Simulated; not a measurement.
# Pt6Si2, PBE: a self-consistent calculation at fixed positions

Program: an electronic-structure code (development build), plane waves with its own PAW datasets. The cell is a known structure type with other elements put in, at an estimated volume. It was generated, and needn't be a real material.

## Input

Lengths are in Å, energies in eV and positions fractional. Keys for the starting density, mixing and convergence are left out.

```yaml
crystal:
  lattice:
    - [4.905626, 0.0, 0.0]
    - [0.0, 4.905626, 0.0]
    - [0.0, 0.0, 4.905626]
  atoms:
    - { symbol: Pt, position: [0.25, 0.0, 0.5] }
    - { symbol: Pt, position: [0.5, 0.75, 0.0] }
    - { symbol: Pt, position: [0.75, 0.0, 0.5] }
    - { symbol: Pt, position: [0.5, 0.25, 0.0] }
    - { symbol: Pt, position: [0.0, 0.5, 0.75] }
    - { symbol: Pt, position: [0.0, 0.5, 0.25] }
    - { symbol: Si, position: [0.0, 0.0, 0.0] }
    - { symbol: Si, position: [0.5, 0.5, 0.5] }
kpoints:
  mp_grid: { grid: [4, 4, 4], shift: [0.0, 0.0, 0.0] }
magnetization:
  spin_polarized: false
scf:
  occupations: { method: fermi_dirac, width: 0.0148 }
  lower_state_search: "off"
hamiltonian:
  pseudopotentials: { kind: paw }
  xc: pbe
basis:
  ecutwfc: 420
```

## Result

- Free energy: -76408.5228 eV per cell, -9551.0654 eV per atom (its zero depends on the PAW datasets)
- Energy extrapolated to zero smearing: -76408.5145 eV per cell
- Valence electrons: 116
- k-points at the start of the run: 10
- Spin: not polarised

Electrons near each atom are the smooth valence density's integral over a sphere (radii in Å: Pt 1.40, Si 1.40). The spheres may overlap, only waves up to 11 Å⁻¹ are summed, and the values aren't ionic charges.

| Atom | Electrons |
|---|---|
| Pt 1 | 17.23 |
| Pt 2 | 17.23 |
| Pt 3 | 17.23 |
| Pt 4 | 17.23 |
| Pt 5 | 17.23 |
| Pt 6 | 17.23 |
| Si 7 | 3.34 |
| Si 8 | 3.34 |

Long-wave Fourier components of the smooth valence density, as the integral over the cell of the density times exp(-iG·r), in electrons:

| h k l | d, Å | Re | Im |
|---|---|---|---|
| 0 1 1 | 3.469 | -21.6 | 0.00 |
| 0 1 -1 | 3.469 | -21.6 | 0.00 |
| 1 0 1 | 3.469 | -21.6 | 0.00 |
| 1 0 -1 | 3.469 | -21.6 | 0.00 |
| 1 1 0 | 3.469 | -21.6 | 0.00 |
| 1 -1 0 | 3.469 | -21.6 | 0.00 |
| 0 0 2 | 2.453 | 18.2 | 0.00 |
| 0 2 0 | 2.453 | 18.2 | 0.00 |
| 2 0 0 | 2.453 | 18.2 | 0.00 |
| 0 1 2 | 2.194 | 29.7 | 0.00 |
| 0 1 -2 | 2.194 | 29.7 | 0.00 |
| 0 2 1 | 2.194 | -29.7 | 0.00 |
| 0 2 -1 | 2.194 | -29.7 | 0.00 |
| 1 0 2 | 2.194 | -29.7 | 0.00 |

This state isn't known to be the ground state.
